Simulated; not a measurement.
# Pd10Ge6, PBE: a self-consistent calculation at fixed positions

Program: an electronic-structure code (development build), plane waves with its own PAW datasets. The cell is a known structure type with other elements put in, then strained and with its atoms displaced. It was generated, and needn't be a real material.

## Input

Lengths are in Å, energies in eV and positions fractional. Keys for the starting density, mixing and convergence are left out.

```yaml
crystal:
  lattice:
    - [10.228908, 0.034687, -0.217936]
    - [0.017627, 5.463286, -0.032139]
    - [-0.083832, -0.024328, 4.280517]
  atoms:
    - { symbol: Pd, position: [0.223119, 0.083447, 0.974595] }
    - { symbol: Pd, position: [0.780143, 0.923233, 0.000767] }
    - { symbol: Pd, position: [0.724255, 0.404671, 0.016876] }
    - { symbol: Pd, position: [0.265201, 0.597925, 0.966411] }
    - { symbol: Ge, position: [0.158926, 0.367457, 0.513201] }
    - { symbol: Ge, position: [0.853406, 0.643631, 0.502609] }
    - { symbol: Ge, position: [0.641086, 0.15072, 0.513078] }
    - { symbol: Ge, position: [0.346203, 0.848787, 0.492473] }
    - { symbol: Pd, position: [0.003637, 0.50795, 0.033805] }
    - { symbol: Pd, position: [0.501243, 0.991118, 0.017134] }
    - { symbol: Pd, position: [0.382748, 0.325459, 0.498038] }
    - { symbol: Pd, position: [0.621209, 0.708201, 0.494808] }
    - { symbol: Pd, position: [0.891127, 0.171376, 0.529877] }
    - { symbol: Pd, position: [0.111293, 0.819839, 0.474891] }
    - { symbol: Ge, position: [0.996454, 0.999634, 0.005296] }
    - { symbol: Ge, position: [0.500896, 0.519386, 0.01935] }
kpoints:
  mp_grid: { grid: [2, 4, 4], shift: [0.0, 0.0, 0.0] }
magnetization:
  spin_polarized: false
scf:
  occupations: { method: fermi_dirac }
  lower_state_search: "off"
hamiltonian:
  pseudopotentials: { kind: paw }
  xc: pbe
basis:
  ecutwfc: 420
```

## Result

- Free energy: -95503.0900 eV per cell, -5968.9431 eV per atom (its zero depends on the PAW datasets)
- Energy extrapolated to zero smearing: -95502.9426 eV per cell
- Valence electrons: 264
- k-points at the start of the run: 20
- Spin: not polarised

Electrons near each atom are the smooth valence density's integral over a sphere (radii in Å: Pd 1.40, Ge 1.40). The spheres may overlap, only waves up to 11 Å⁻¹ are summed, and the values aren't ionic charges.

| Atom | Electrons |
|---|---|
| Pd 1 | 17.47 |
| Pd 2 | 17.53 |
| Pd 3 | 17.46 |
| Pd 4 | 17.54 |
| Ge 5 | 13.20 |
| Ge 6 | 13.04 |
| Ge 7 | 13.06 |
| Ge 8 | 13.06 |
| Pd 9 | 17.36 |
| Pd 10 | 17.33 |
| Pd 11 | 17.47 |
| Pd 12 | 17.51 |
| Pd 13 | 17.47 |
| Pd 14 | 17.56 |
| Ge 15 | 13.45 |
| Ge 16 | 13.21 |

Long-wave Fourier components of the smooth valence density, as its integral over the cell times exp(-iG·r), in electrons:

| h k l | d, Å | Re | Im |
|---|---|---|---|
| 1 0 0 | 10.223 | 2.30 | -1.22 |
| 0 1 0 | 5.463 | 3.11 | 4.95 |
| 2 0 0 | 5.111 | -10.6 | -1.96 |
| 1 1 0 | 4.831 | 4.16 | 3.87 |
| 1 -1 0 | 4.806 | 1.23 | 3.62 |
| 0 0 1 | 4.277 | 5.61 | -1.33 |
| 1 0 -1 | 4.005 | -2.14 | 0.33 |
| 1 0 1 | 3.890 | 4.25 | 2.26 |
| 2 1 0 | 3.744 | 10.3 | 2.60 |
| 2 -1 0 | 3.721 | -5.91 | -0.88 |
| 3 0 0 | 3.408 | -0.52 | 5.96 |
| 0 1 -1 | 3.387 | -3.81 | -2.44 |
| 0 1 1 | 3.349 | 5.86 | 3.22 |
| 2 0 -1 | 3.348 | 6.97 | 7.59 |

This state isn't known to be the ground state.
